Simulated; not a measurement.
# Cs2Zr2Cu2Se6Rh, a composed functional +U: a self-consistent calculation at fixed positions

Program: an electronic-structure code (development build), plane waves with its own PAW datasets. The cell is a crystal's, with a point defect. It was generated, and needn't be a real material.

## Input

Lengths are in Å, energies in eV and positions fractional. Keys for the starting density, mixing and convergence are left out.

```yaml
crystal:
  lattice:
    - [3.903232, -0.031828, 0.015874]
    - [2.016205, -8.122933, 0.006334]
    - [-0.041544, -0.002068, -10.50519]
  atoms:
    - { symbol: Cs, position: [0.761419, 0.5083, 0.747148] }
    - { symbol: Cs, position: [0.245003, 0.488241, 0.254732] }
    - { symbol: Zr, position: [0.000486, 0.001616, 0.002202] }
    - { symbol: Zr, position: [0.001324, 0.009273, 0.502941] }
    - { symbol: Cu, position: [0.456316, 0.080397, 0.752601] }
    - { symbol: Cu, position: [0.540574, 0.93144, 0.245717] }
    - { symbol: Se, position: [0.402544, 0.227049, 0.949303] }
    - { symbol: Se, position: [0.603918, 0.778268, 0.450709] }
    - { symbol: Se, position: [0.600691, 0.778816, 0.049046] }
    - { symbol: Se, position: [0.376454, 0.223909, 0.55155] }
    - { symbol: Se, position: [0.06014, 0.889651, 0.742804] }
    - { symbol: Se, position: [0.938446, 0.106549, 0.255257] }
    - { symbol: Rh, position: [0.263281, 0.649482, 0.966054] }
kpoints:
  mp_grid: { grid: [5, 3, 2], shift: [0.5, 0.5, 0.0] }
magnetization:
  spin_polarized: false
scf:
  occupations: { method: fermi_dirac }
  lower_state_search: "off"
hamiltonian:
  pseudopotentials: { kind: paw }
  xc: { exchange: r2scan, correlation: pbe }
  hubbard:
    projectors: all-electron-ortho-atomic
    sites:
      - { species: Cu, l: d, u: 7.06, j: 0.62 }
      - { species: Rh, l: d, u: 3.8, j: 0.41 }
basis:
  ecutwfc: 500
```

## Result

- Free energy: -72311.9413 eV per cell, -5562.4570 eV per atom (its zero depends on the PAW datasets)
- Energy extrapolated to zero smearing: -72311.9019 eV per cell
- Valence electrons: 193
- k-points at the start of the run: 16
- Spin: not polarised

Electrons near each atom are the smooth valence density's integral over a sphere (radii in Å: Cs 1.40, Zr 1.40, Cu 1.40, Se 1.40, Rh 1.40). The spheres may overlap, only waves up to 11 Å⁻¹ are summed, and the values aren't ionic charges.

| Atom | Electrons |
|---|---|
| Cs 1 | 6.72 |
| Cs 2 | 6.71 |
| Zr 3 | 9.84 |
| Zr 4 | 9.82 |
| Cu 5 | 18.70 |
| Cu 6 | 18.72 |
| Se 7 | 15.16 |
| Se 8 | 15.16 |
| Se 9 | 15.71 |
| Se 10 | 15.22 |
| Se 11 | 15.20 |
| Se 12 | 15.24 |
| Rh 13 | 16.61 |

Eigenvalues of the Hubbard occupation matrices (for one spin):

- Cu 5 3d: 0.98 0.99 0.99 0.99 0.99
- Cu 6 3d: 0.98 0.98 0.99 0.99 0.99
- Rh 13 4d: 0.73 0.84 0.94 0.95 0.97

Long-wave Fourier components of the smooth valence density, as its integral over the cell times exp(-iG·r), in electrons:

| h k l | d, Å | Re | Im |
|---|---|---|---|
| 0 0 1 | 10.505 | 15.2 | 3.89 |
| 0 1 0 | 8.106 | 62.8 | 10.9 |
| 0 1 1 | 6.419 | 3.11 | 9.51 |
| 0 1 -1 | 6.416 | -20.9 | 15.2 |
| 0 0 2 | 5.253 | 2.11 | 4.81 |
| 0 1 2 | 4.409 | -26.7 | 6.05 |
| 0 1 -2 | 4.407 | -21.1 | 15.4 |
| 0 2 0 | 4.053 | -3.46 | -13.5 |
| 1 1 0 | 3.808 | -19.9 | 6.78 |
| 0 2 1 | 3.782 | 6.14 | -14.4 |
| 0 2 -1 | 3.781 | -13.7 | -7.00 |
| 1 0 0 | 3.780 | -32.8 | -14.0 |
| 1 1 -1 | 3.589 | 27.2 | 6.11 |
| 1 1 1 | 3.571 | -6.41 | 9.90 |

This state isn't known to be the ground state.
